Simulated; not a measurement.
# Rb2H4Mg, PBE: a self-consistent calculation at fixed positions

Program: an electronic-structure code (development build), plane waves with its own PAW datasets. The cell is a known structure type with other elements put in, at an estimated volume. It was generated, and needn't be a real material.

## Input

Lengths are in Å, energies in eV and positions fractional. Keys for the starting density, mixing and convergence are left out.

```yaml
crystal:
  lattice:
    - [0.0, 4.304733, 0.0]
    - [4.304733, 0.0, 0.0]
    - [2.152366, 2.152366, -7.348035]
  atoms:
    - { symbol: Rb, position: [0.358, 0.358, 0.284] }
    - { symbol: Rb, position: [0.642, 0.642, 0.716] }
    - { symbol: H, position: [0.5, 0.0, 0.0] }
    - { symbol: H, position: [0.0, 0.5, 0.0] }
    - { symbol: Mg, position: [0.0, 0.0, 0.0] }
    - { symbol: H, position: [0.137, 0.137, 0.726] }
    - { symbol: H, position: [0.863, 0.863, 0.274] }
kpoints:
  mp_grid: { grid: [4, 4, 3], shift: [0.0, 0.0, 0.0] }
magnetization:
  spin_polarized: false
scf:
  occupations: { method: fermi_dirac }
  lower_state_search: "off"
hamiltonian:
  pseudopotentials: { kind: paw }
  xc: pbe
basis:
  ecutwfc: 420
```

## Result

- Free energy: -8523.5303 eV per cell, -1217.6472 eV per atom (its zero depends on the PAW datasets)
- Energy extrapolated to zero smearing: -8523.5303 eV per cell
- Valence electrons: 32
- k-points at the start of the run: 17
- Spin: not polarised

Electrons near each atom are the smooth valence density's integral over a sphere (radii in Å: Rb 1.40, H 0.66, Mg 1.40). The spheres may overlap, only waves up to 11 Å⁻¹ are summed, and the values aren't ionic charges.

| Atom | Electrons |
|---|---|
| Rb 1 | 7.46 |
| Rb 2 | 7.46 |
| H 3 | 0.63 |
| H 4 | 0.63 |
| Mg 5 | 8.87 |
| H 6 | 0.62 |
| H 7 | 0.62 |

Long-wave Fourier components of the smooth valence density, as the integral over the cell of the density times exp(-iG·r), in electrons:

| h k l | d, Å | Re | Im |
|---|---|---|---|
| 0 0 1 | 7.348 | 7.77 | 0.00 |
| 0 1 1 | 4.131 | 2.07 | 0.00 |
| 1 0 1 | 4.131 | 2.07 | 0.00 |
| 0 1 0 | 4.131 | 2.07 | 0.00 |
| 1 0 0 | 4.131 | 2.07 | 0.00 |
| 0 0 2 | 3.674 | -1.90 | 0.00 |
| 0 1 2 | 3.234 | 14.0 | 0.00 |
| 0 1 -1 | 3.234 | 14.0 | 0.00 |
| 1 0 2 | 3.234 | 14.0 | 0.00 |
| 1 0 -1 | 3.234 | 14.0 | 0.00 |
| 1 1 1 | 3.044 | 15.7 | 0.00 |
| 1 -1 0 | 3.044 | 15.7 | 0.00 |
| 1 1 0 | 2.812 | 3.42 | 0.00 |
| 1 1 2 | 2.812 | 3.42 | 0.00 |

This state isn't known to be the ground state.
